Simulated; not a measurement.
# Y4As4, r2SCAN: a self-consistent calculation at fixed positions

Program: an electronic-structure code (development build), plane waves with its own PAW datasets. The cell is strained, with displaced atoms. It was generated, and needn't be a real material.

## Input

Lengths are in Å, energies in eV and positions fractional. Keys for the starting density, mixing and convergence are left out.

```yaml
crystal:
  lattice:
    - [-2.936445, 2.950839, 5.802558]
    - [2.912573, -2.892187, 5.761297]
    - [2.92425, 2.921254, 0.008695]
  atoms:
    - { symbol: "Y", position: [0.290757, 0.23812, 0.034295] }
    - { symbol: "Y", position: [0.233564, 0.772077, 0.482949] }
    - { symbol: "Y", position: [0.766628, 0.272231, 0.455534] }
    - { symbol: "Y", position: [0.734437, 0.753539, 0.016622] }
    - { symbol: As, position: [0.000904, 0.988337, 0.074772] }
    - { symbol: As, position: [0.97319, 0.504544, 0.493453] }
    - { symbol: As, position: [0.47672, 0.987017, 0.467342] }
    - { symbol: As, position: [0.511126, 0.52666, 0.019217] }
kpoints:
  mp_grid: { grid: [3, 3, 4], shift: [0.5, 0.0, 0.0] }
magnetization:
  spin_polarized: false
scf:
  occupations: { method: fermi_dirac }
  lower_state_search: "off"
hamiltonian:
  pseudopotentials: { kind: paw }
  xc: r2scan
basis:
  ecutwfc: 500
```

## Result

- Free energy: -34909.5359 eV per cell, -4363.6920 eV per atom (its zero depends on the PAW datasets)
- Energy extrapolated to zero smearing: -34909.5317 eV per cell
- Valence electrons: 104
- k-points at the start of the run: 19
- Spin: not polarised

Electrons near each atom are the smooth valence density's integral over a sphere (radii in Å: Y 1.40, As 1.40). The spheres may overlap, only waves up to 11 Å⁻¹ are summed, and the values aren't ionic charges.

| Atom | Electrons |
|---|---|
| Y 1 | 8.82 |
| Y 2 | 8.95 |
| Y 3 | 8.94 |
| Y 4 | 8.92 |
| As 5 | 14.39 |
| As 6 | 14.33 |
| As 7 | 14.44 |
| As 8 | 14.37 |

Long-wave Fourier components of the smooth valence density, as the integral over the cell of the density times exp(-iG·r), in electrons:

| h k l | d, Å | Re | Im |
|---|---|---|---|
| 1 0 0 | 6.757 | -1.29 | 1.47 |
| 0 1 0 | 6.694 | 0.96 | 4.89 |
| 1 1 0 | 5.782 | 0.02 | -8.69 |
| 1 -1 0 | 4.134 | -0.09 | -6.37 |
| 0 0 1 | 4.133 | -1.07 | -15.0 |
| 1 0 1 | 3.529 | -4.46 | -0.81 |
| 1 0 -1 | 3.523 | -4.90 | 2.74 |
| 0 1 1 | 3.522 | -1.12 | -4.23 |
| 0 1 -1 | 3.512 | 0.70 | 6.90 |
| 2 1 0 | 3.507 | 6.49 | 3.91 |
| 1 2 0 | 3.480 | 0.97 | 4.15 |
| 2 0 0 | 3.379 | 20.1 | 6.93 |
| 1 1 1 | 3.369 | 17.9 | 0.27 |
| 1 1 -1 | 3.356 | 19.4 | 8.22 |

This state isn't known to be the ground state.
